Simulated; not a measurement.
# BaPt2As2O8, r2SCAN: a self-consistent calculation at fixed positions

Program: an electronic-structure code (development build), plane waves with its own PAW datasets. The cell is a known structure type with other elements put in, at an estimated volume. It was generated, and needn't be a real material.

## Input

Lengths are in Å, energies in eV and positions fractional. Keys for the starting density, mixing and convergence are left out.

```yaml
crystal:
  lattice:
    - [5.058076, 0.0, 0.0]
    - [-2.529038, 4.380423, 0.0]
    - [0.0, -2.920279, 7.910206]
  atoms:
    - { symbol: Ba, position: [0.0, 0.0, 0.0] }
    - { symbol: Pt, position: [0.17014, 0.34028, 0.51042] }
    - { symbol: Pt, position: [0.82986, 0.65972, 0.48958] }
    - { symbol: As, position: [0.42524, 0.85058, 0.27582] }
    - { symbol: As, position: [0.57476, 0.14942, 0.72418] }
    - { symbol: O, position: [0.35475, 0.7096, 0.06435] }
    - { symbol: O, position: [0.64525, 0.2904, 0.93565] }
    - { symbol: O, position: [0.13106, 0.56702, 0.34428] }
    - { symbol: O, position: [0.77726, 0.90832, 0.34428] }
    - { symbol: O, position: [0.43596, 0.21322, 0.34428] }
    - { symbol: O, position: [0.86894, 0.43298, 0.65572] }
    - { symbol: O, position: [0.22274, 0.09168, 0.65572] }
    - { symbol: O, position: [0.56404, 0.78678, 0.65572] }
kpoints:
  mp_grid: { grid: [4, 5, 3], shift: [0.0, 0.5, 0.0] }
magnetization:
  spin_polarized: false
scf:
  occupations: { method: fermi_dirac }
  lower_state_search: "off"
hamiltonian:
  pseudopotentials: { kind: paw }
  xc: r2scan
total_charge: 2
basis:
  ecutwfc: 500
```

## Result

- Free energy: -45330.3984 eV per cell, -3486.9537 eV per atom (its zero depends on the PAW datasets)
- Energy extrapolated to zero smearing: -45330.3005 eV per cell
- Valence electrons: 122
- k-points at the start of the run: 31
- Spin: not polarised

Electrons near each atom are the smooth valence density's integral over a sphere (radii in Å: Ba 1.40, Pt 1.40, As 1.40, O 0.95). The spheres may overlap, only waves up to 11 Å⁻¹ are summed, and the values aren't ionic charges.

| Atom | Electrons |
|---|---|
| Ba 1 | 7.22 |
| Pt 2 | 16.97 |
| Pt 3 | 16.97 |
| As 4 | 16.44 |
| As 5 | 16.44 |
| O 6 | 5.69 |
| O 7 | 5.69 |
| O 8 | 5.76 |
| O 9 | 5.76 |
| O 10 | 5.76 |
| O 11 | 5.76 |
| O 12 | 5.76 |
| O 13 | 5.76 |

Long-wave Fourier components of the smooth valence density, as its integral over the cell times exp(-iG·r), in electrons:

| h k l | d, Å | Re | Im |
|---|---|---|---|
| 0 0 1 | 7.910 | -37.5 | 0.00 |
| 0 1 -1 | 4.308 | -9.37 | 0.00 |
| 1 0 0 | 4.308 | -9.37 | 0.00 |
| 1 -1 0 | 4.308 | -9.39 | 0.00 |
| 0 1 0 | 4.109 | 3.47 | 0.00 |
| 1 0 -1 | 4.109 | 3.47 | 0.00 |
| 1 -1 1 | 4.109 | 3.45 | 0.00 |
| 0 0 2 | 3.955 | 5.37 | 0.00 |
| 1 0 1 | 3.524 | -21.7 | 0.00 |
| 1 -1 -1 | 3.524 | -21.6 | 0.00 |
| 0 1 -2 | 3.524 | -21.7 | 0.00 |
| 0 1 1 | 3.219 | 32.0 | 0.00 |
| 1 0 -2 | 3.219 | 32.0 | 0.00 |
| 1 -1 2 | 3.219 | 32.0 | 0.00 |

This state isn't known to be the ground state.
